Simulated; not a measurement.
# NaRb3Fe2F8, a composed functional: a self-consistent calculation at fixed positions

Program: an electronic-structure code (development build), plane waves with its own PAW datasets. The cell is a known structure type with other elements put in, at an estimated volume. It was generated, and needn't be a real material.

## Input

Lengths are in Å, energies in eV and positions fractional. Keys for the starting density, mixing and convergence are left out.

```yaml
crystal:
  lattice:
    - [5.911679, 0.0, 0.0]
    - [-2.95584, 5.119667, 0.0]
    - [0.0, 0.0, 7.694858]
  atoms:
    - { symbol: Na, position: [0.0, 0.0, 0.0] }
    - { symbol: Rb, position: [0.0, 0.0, 0.5] }
    - { symbol: Rb, position: [0.3333, 0.6667, 0.145] }
    - { symbol: Rb, position: [0.6667, 0.3333, 0.855] }
    - { symbol: Fe, position: [0.3333, 0.6667, 0.743] }
    - { symbol: Fe, position: [0.6667, 0.3333, 0.257] }
    - { symbol: F, position: [0.3333, 0.6667, 0.542] }
    - { symbol: F, position: [0.6667, 0.3333, 0.458] }
    - { symbol: F, position: [0.188, 0.812, 0.827] }
    - { symbol: F, position: [0.188, 0.376, 0.827] }
    - { symbol: F, position: [0.624, 0.812, 0.827] }
    - { symbol: F, position: [0.812, 0.188, 0.173] }
    - { symbol: F, position: [0.376, 0.188, 0.173] }
    - { symbol: F, position: [0.812, 0.624, 0.173] }
kpoints:
  mp_grid: { grid: [4, 4, 3], shift: [0.0, 0.0, 0.5] }
magnetization:
  spin_polarized: false
scf:
  occupations: { method: fermi_dirac }
  lower_state_search: "off"
hamiltonian:
  pseudopotentials: { kind: paw }
  xc: { exchange: r2scan, correlation: pbe }
basis:
  ecutwfc: 500
```

## Result

- Free energy: -26768.4386 eV per cell, -1912.0313 eV per atom (its zero depends on the PAW datasets)
- Energy extrapolated to zero smearing: -26768.3687 eV per cell
- Valence electrons: 124
- k-points at the start of the run: 17
- Spin: not polarised

Electrons near each atom are the smooth valence density's integral over a sphere (radii in Å: Na 1.40, Rb 1.40, Fe 1.40, F 0.96). The spheres may overlap, only waves up to 11 Å⁻¹ are summed, and the values aren't ionic charges.

| Atom | Electrons |
|---|---|
| Na 1 | 8.35 |
| Rb 2 | 7.43 |
| Rb 3 | 7.50 |
| Rb 4 | 7.50 |
| Fe 5 | 20.45 |
| Fe 6 | 20.45 |
| F 7 | 7.00 |
| F 8 | 7.00 |
| F 9 | 6.93 |
| F 10 | 6.93 |
| F 11 | 6.93 |
| F 12 | 6.93 |
| F 13 | 6.93 |
| F 14 | 6.93 |

Long-wave Fourier components of the smooth valence density, as its integral over the cell times exp(-iG·r), in electrons:

| h k l | d, Å | Re | Im |
|---|---|---|---|
| 0 0 1 | 7.695 | 14.8 | 0.00 |
| 0 1 0 | 5.120 | -12.1 | 0.00 |
| 1 0 0 | 5.120 | -12.1 | 0.00 |
| 1 -1 0 | 5.120 | -12.1 | 0.00 |
| 0 1 1 | 4.262 | -25.5 | 0.00 |
| 0 1 -1 | 4.262 | 35.5 | 0.00 |
| 1 0 1 | 4.262 | 35.5 | 0.00 |
| 1 0 -1 | 4.262 | -25.5 | 0.00 |
| 1 -1 1 | 4.262 | -25.5 | 0.00 |
| 1 -1 -1 | 4.262 | 35.5 | 0.00 |
| 0 0 2 | 3.847 | -25.6 | 0.00 |
| 0 1 2 | 3.076 | 21.6 | 0.00 |
| 0 1 -2 | 3.076 | 15.3 | 0.00 |
| 1 0 2 | 3.076 | 15.3 | 0.00 |

This state isn't known to be the ground state.
